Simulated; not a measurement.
# Cd2Au2S4Cs2, PBE: a self-consistent calculation at fixed positions

Program: an electronic-structure code (development build), plane waves with its own PAW datasets. The cell is strained, with displaced atoms. It was generated, and needn't be a real material.

## Input

Lengths are in Å, energies in eV and positions fractional. Keys for the starting density, mixing and convergence are left out.

```yaml
crystal:
  lattice:
    - [6.794545, 0.136209, 0.035667]
    - [3.251873, -7.233229, 0.038157]
    - [-0.032707, 0.017459, -6.161238]
  atoms:
    - { symbol: Cd, position: [0.746076, 0.993896, 0.511768] }
    - { symbol: Cd, position: [0.257083, 0.024773, 0.510556] }
    - { symbol: Au, position: [0.504638, 0.999328, 0.007092] }
    - { symbol: Au, position: [0.011771, 0.982372, 0.02332] }
    - { symbol: S, position: [0.609471, 0.77904, 0.704361] }
    - { symbol: S, position: [0.885293, 0.202834, 0.716375] }
    - { symbol: S, position: [0.387911, 0.210409, 0.3043] }
    - { symbol: S, position: [0.128394, 0.77829, 0.269259] }
    - { symbol: Cs, position: [0.239692, 0.516589, 0.790378] }
    - { symbol: Cs, position: [0.735452, 0.488704, 0.214711] }
kpoints:
  mp_grid: { grid: [3, 3, 3], shift: [0.5, 0.0, 0.5] }
magnetization:
  spin_polarized: false
scf:
  occupations: { method: fermi_dirac }
  lower_state_search: "off"
hamiltonian:
  pseudopotentials: { kind: paw }
  xc: pbe
basis:
  ecutwfc: 420
```

## Result

- Free energy: -57764.0099 eV per cell, -5776.4010 eV per atom (its zero depends on the PAW datasets)
- Energy extrapolated to zero smearing: -57764.0099 eV per cell
- Valence electrons: 120
- k-points at the start of the run: 14
- Spin: not polarised

Electrons near each atom are the smooth valence density's integral over a sphere (radii in Å: Cd 1.40, Au 1.40, S 1.32, Cs 1.40). The spheres may overlap, only waves up to 11 Å⁻¹ are summed, and the values aren't ionic charges.

| Atom | Electrons |
|---|---|
| Cd 1 | 18.67 |
| Cd 2 | 18.71 |
| Au 3 | 17.80 |
| Au 4 | 18.00 |
| S 5 | 5.28 |
| S 6 | 5.28 |
| S 7 | 5.38 |
| S 8 | 5.49 |
| Cs 9 | 6.68 |
| Cs 10 | 6.68 |

Long-wave Fourier components of the smooth valence density, as its integral over the cell times exp(-iG·r), in electrons:

| h k l | d, Å | Re | Im |
|---|---|---|---|
| 0 1 0 | 7.297 | 61.8 | 0.35 |
| 1 0 0 | 6.253 | -1.89 | -1.14 |
| 0 0 1 | 6.161 | -3.92 | -0.75 |
| 1 1 0 | 6.064 | -2.79 | 1.24 |
| 0 1 -1 | 4.721 | -5.64 | 4.64 |
| 0 1 1 | 4.694 | -6.18 | 4.00 |
| 1 0 -1 | 4.405 | 3.05 | -0.18 |
| 1 0 1 | 4.372 | 0.72 | -1.60 |
| 1 1 -1 | 4.348 | 5.75 | 3.20 |
| 1 1 1 | 4.296 | 4.57 | -1.29 |
| 1 -1 0 | 4.032 | 0.70 | -1.82 |
| 1 2 0 | 3.882 | -8.06 | 3.23 |
| 0 2 0 | 3.648 | 51.6 | -1.79 |
| 2 1 0 | 3.395 | 17.2 | 2.26 |

This state isn't known to be the ground state.
